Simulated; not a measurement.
# BiBa2Sb2, r2SCAN: a self-consistent calculation at fixed positions

Program: an electronic-structure code (development build), plane waves with its own PAW datasets. The cell is strained, with displaced atoms. It was generated, and needn't be a real material.

## Input

Lengths are in Å, energies in eV and positions fractional. Keys for the starting density, mixing and convergence are left out.

```yaml
crystal:
  lattice:
    - [-2.51224, 3.943434, 4.733614]
    - [4.89766, -0.053058, -0.020321]
    - [2.427308, 4.014114, -4.829703]
  atoms:
    - { symbol: Bi, position: [0.014602, 0.033655, 0.972389] }
    - { symbol: Ba, position: [0.717274, 0.167574, 0.300126] }
    - { symbol: Ba, position: [0.232776, 0.785888, 0.723152] }
    - { symbol: Sb, position: [0.683799, 0.470696, 0.658732] }
    - { symbol: Sb, position: [0.269467, 0.486261, 0.314091] }
kpoints:
  mp_grid: { grid: [3, 4, 3], shift: [0.0, 0.0, 0.0] }
magnetization:
  spin_polarized: false
scf:
  occupations: { method: fermi_dirac }
  lower_state_search: "off"
hamiltonian:
  pseudopotentials: { kind: paw }
  xc: r2scan
basis:
  ecutwfc: 500
```

## Result

- Free energy: -37342.5162 eV per cell, -7468.5032 eV per atom (its zero depends on the PAW datasets)
- Energy extrapolated to zero smearing: -37342.4926 eV per cell
- Valence electrons: 65
- k-points at the start of the run: 19
- Spin: not polarised

Electrons near each atom are the smooth valence density's integral over a sphere (radii in Å: Bi 1.40, Ba 1.40, Sb 1.40). The spheres may overlap, only waves up to 11 Å⁻¹ are summed, and the values aren't ionic charges.

| Atom | Electrons |
|---|---|
| Bi 1 | 12.82 |
| Ba 2 | 7.37 |
| Ba 3 | 7.40 |
| Sb 4 | 13.14 |
| Sb 5 | 13.11 |

Long-wave Fourier components of the smooth valence density, as its integral over the cell times exp(-iG·r), in electrons:

| h k l | d, Å | Re | Im |
|---|---|---|---|
| 0 0 1 | 6.186 | -3.25 | 1.44 |
| 1 0 0 | 6.035 | 5.03 | -2.25 |
| 1 0 -1 | 4.770 | 22.6 | -4.23 |
| 1 -1 -1 | 4.372 | -12.2 | 0.98 |
| 0 1 0 | 4.341 | -8.00 | -4.73 |
| 1 -1 0 | 4.211 | 5.13 | 1.19 |
| 0 1 1 | 4.130 | 11.1 | 1.32 |
| 1 0 1 | 3.977 | 4.76 | -2.02 |
| 0 1 -1 | 3.166 | 21.5 | -1.37 |
| 1 -1 -2 | 3.155 | 27.8 | -2.75 |
| 2 -1 -1 | 3.148 | 15.3 | 0.57 |
| 0 0 2 | 3.093 | -8.75 | 1.94 |
| 1 1 0 | 3.091 | 19.4 | 1.11 |
| 2 0 0 | 3.018 | -13.5 | -8.00 |

This state isn't known to be the ground state.
